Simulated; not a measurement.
# NiMn4S8, r2SCAN: a self-consistent calculation at fixed positions

Program: an electronic-structure code (development build), plane waves with its own PAW datasets. The cell is a known structure type with other elements put in, at an estimated volume. It was generated, and needn't be a real material.

## Input

Lengths are in Å, energies in eV and positions fractional. Keys for the starting density, mixing and convergence are left out.

```yaml
crystal:
  lattice:
    - [0.0, 4.89386089, 4.89386089]
    - [4.89386089, 0.0, 4.89386089]
    - [4.89386089, 4.89386089, 0.0]
  atoms:
    - { symbol: Ni, position: [0.0, 0.0, 0.0] }
    - { symbol: Mn, position: [0.60535, 0.60535, 0.60535] }
    - { symbol: Mn, position: [0.18395, 0.60535, 0.60535] }
    - { symbol: Mn, position: [0.60535, 0.60535, 0.18395] }
    - { symbol: Mn, position: [0.60535, 0.18395, 0.60535] }
    - { symbol: S, position: [0.36717, 0.36717, 0.36717] }
    - { symbol: S, position: [0.89849, 0.36717, 0.36717] }
    - { symbol: S, position: [0.36717, 0.36717, 0.89849] }
    - { symbol: S, position: [0.36717, 0.89849, 0.36717] }
    - { symbol: S, position: [0.86705, 0.86705, 0.86705] }
    - { symbol: S, position: [0.39885, 0.86705, 0.86705] }
    - { symbol: S, position: [0.86705, 0.86705, 0.39885] }
    - { symbol: S, position: [0.86705, 0.39885, 0.86705] }
kpoints:
  mp_grid: { grid: [3, 3, 3], shift: [0.0, 0.0, 0.0] }
magnetization:
  spin_polarized: false
scf:
  occupations: { method: fermi_dirac }
  lower_state_search: "off"
hamiltonian:
  pseudopotentials: { kind: paw }
  xc: r2scan
basis:
  ecutwfc: 500
```

## Result

- Free energy: -28710.4460 eV per cell, -2208.4958 eV per atom (its zero depends on the PAW datasets)
- Energy extrapolated to zero smearing: -28710.2162 eV per cell
- Valence electrons: 126
- k-points at the start of the run: 4
- Spin: not polarised

Electrons near each atom are the smooth valence density's integral over a sphere (radii in Å: Ni 1.38, Mn 1.40, S 1.32). The spheres may overlap, only waves up to 11 Å⁻¹ are summed, and the values aren't ionic charges.

| Atom | Electrons |
|---|---|
| Ni 1 | 17.74 |
| Mn 2 | 14.47 |
| Mn 3 | 14.47 |
| Mn 4 | 14.47 |
| Mn 5 | 14.47 |
| S 6 | 5.25 |
| S 7 | 5.25 |
| S 8 | 5.25 |
| S 9 | 5.25 |
| S 10 | 5.24 |
| S 11 | 5.24 |
| S 12 | 5.24 |
| S 13 | 5.24 |

Long-wave Fourier components of the smooth valence density, as its integral over the cell times exp(-iG·r), in electrons:

| h k l | d, Å | Re | Im |
|---|---|---|---|
| 0 1 0 | 5.651 | -9.63 | 12.4 |
| 1 0 0 | 5.651 | -9.63 | 12.4 |
| 1 1 1 | 5.651 | -9.63 | -12.4 |
| 0 0 1 | 5.651 | -9.63 | 12.4 |
| 0 1 1 | 4.894 | 25.1 | 0.00 |
| 1 0 1 | 4.894 | 25.1 | 0.00 |
| 1 1 0 | 4.894 | 25.1 | 0.00 |
| 0 1 -1 | 3.461 | 17.3 | 0.00 |
| 1 0 -1 | 3.461 | 17.3 | 0.00 |
| 1 1 2 | 3.461 | 17.3 | 0.00 |
| 1 2 1 | 3.461 | 17.3 | 0.00 |
| 1 -1 0 | 3.461 | 17.3 | 0.00 |
| 2 1 1 | 3.461 | 17.3 | 0.00 |
| 0 2 1 | 2.951 | 23.7 | 14.1 |

This state isn't known to be the ground state.
